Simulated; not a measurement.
# Tb2CaF8Zr, r2SCAN: a self-consistent calculation at fixed positions

Program: an electronic-structure code (development build), plane waves with its own PAW datasets. The cell is a known structure type with other elements put in, at an estimated volume. It was generated, and needn't be a real material.

## Input

Lengths are in Å, energies in eV and positions fractional. Keys for the starting density, mixing and convergence are left out.

```yaml
crystal:
  lattice:
    - [0.0, 5.354077, 0.0]
    - [5.354077, 0.0, 0.0]
    - [2.677038, 2.677038, -5.517751]
  atoms:
    - { symbol: Tb, position: [0.5, 0.5, 0.0] }
    - { symbol: Ca, position: [0.0, 0.0, 0.0] }
    - { symbol: F, position: [0.557, 0.6979, 0.1796] }
    - { symbol: F, position: [0.3021, 0.7366, 0.8204] }
    - { symbol: F, position: [0.2634, 0.1225, 0.1796] }
    - { symbol: F, position: [0.8775, 0.443, 0.8204] }
    - { symbol: F, position: [0.0072, 0.609, 0.3592] }
    - { symbol: F, position: [0.391, 0.3664, 0.6408] }
    - { symbol: F, position: [0.6336, 0.0318, 0.3592] }
    - { symbol: F, position: [0.9682, 0.9928, 0.6408] }
    - { symbol: Zr, position: [0.25, 0.75, 0.5] }
    - { symbol: Tb, position: [0.75, 0.25, 0.5] }
kpoints:
  mp_grid: { grid: [4, 4, 3], shift: [0.5, 0.5, 0.0] }
magnetization:
  spin_polarized: false
scf:
  occupations: { method: gaussian, width: 0.0812 }
  lower_state_search: standard
hamiltonian:
  pseudopotentials: { kind: paw }
  xc: r2scan
basis:
  ecutwfc: 500
```

## Result

- Free energy: -32412.3508 eV per cell, -2701.0292 eV per atom (its zero depends on the PAW datasets)
- Energy extrapolated to zero smearing: -32412.3335 eV per cell
- Valence electrons: 116
- k-points at the start of the run: 24
- Spin: not polarised

Electrons near each atom are the smooth valence density's integral over a sphere (radii in Å: Tb 1.40, Ca 1.40, F 0.96, Zr 1.40). The spheres may overlap, only waves up to 11 Å⁻¹ are summed, and the values aren't ionic charges.

| Atom | Electrons |
|---|---|
| Tb 1 | 17.66 |
| Ca 2 | 8.42 |
| F 3 | 6.84 |
| F 4 | 6.84 |
| F 5 | 6.84 |
| F 6 | 6.84 |
| F 7 | 6.85 |
| F 8 | 6.84 |
| F 9 | 6.85 |
| F 10 | 6.85 |
| Zr 11 | 10.23 |
| Tb 12 | 17.64 |

Long-wave Fourier components of the smooth valence density, as its integral over the cell times exp(-iG·r), in electrons:

| h k l | d, Å | Re | Im |
|---|---|---|---|
| 0 0 1 | 5.518 | -6.76 | 0.02 |
| 0 1 1 | 4.817 | -8.24 | 2.53 |
| 1 0 1 | 4.817 | -8.27 | -2.53 |
| 0 1 0 | 4.817 | -8.26 | -2.54 |
| 1 0 0 | 4.817 | -8.29 | 2.56 |
| 1 1 1 | 3.786 | -2.02 | 0.02 |
| 1 -1 0 | 3.786 | -2.01 | -0.03 |
| 1 1 0 | 3.122 | 33.5 | -0.17 |
| 1 1 2 | 3.122 | 33.4 | 0.15 |
| 1 -1 1 | 3.122 | 33.4 | -0.18 |
| 1 -1 -1 | 3.122 | 33.4 | 0.19 |
| 0 1 -1 | 3.032 | -12.5 | 15.2 |
| 1 0 -1 | 3.032 | -12.5 | -15.2 |
| 0 1 2 | 3.032 | -12.5 | -15.2 |

This state isn't known to be the ground state.
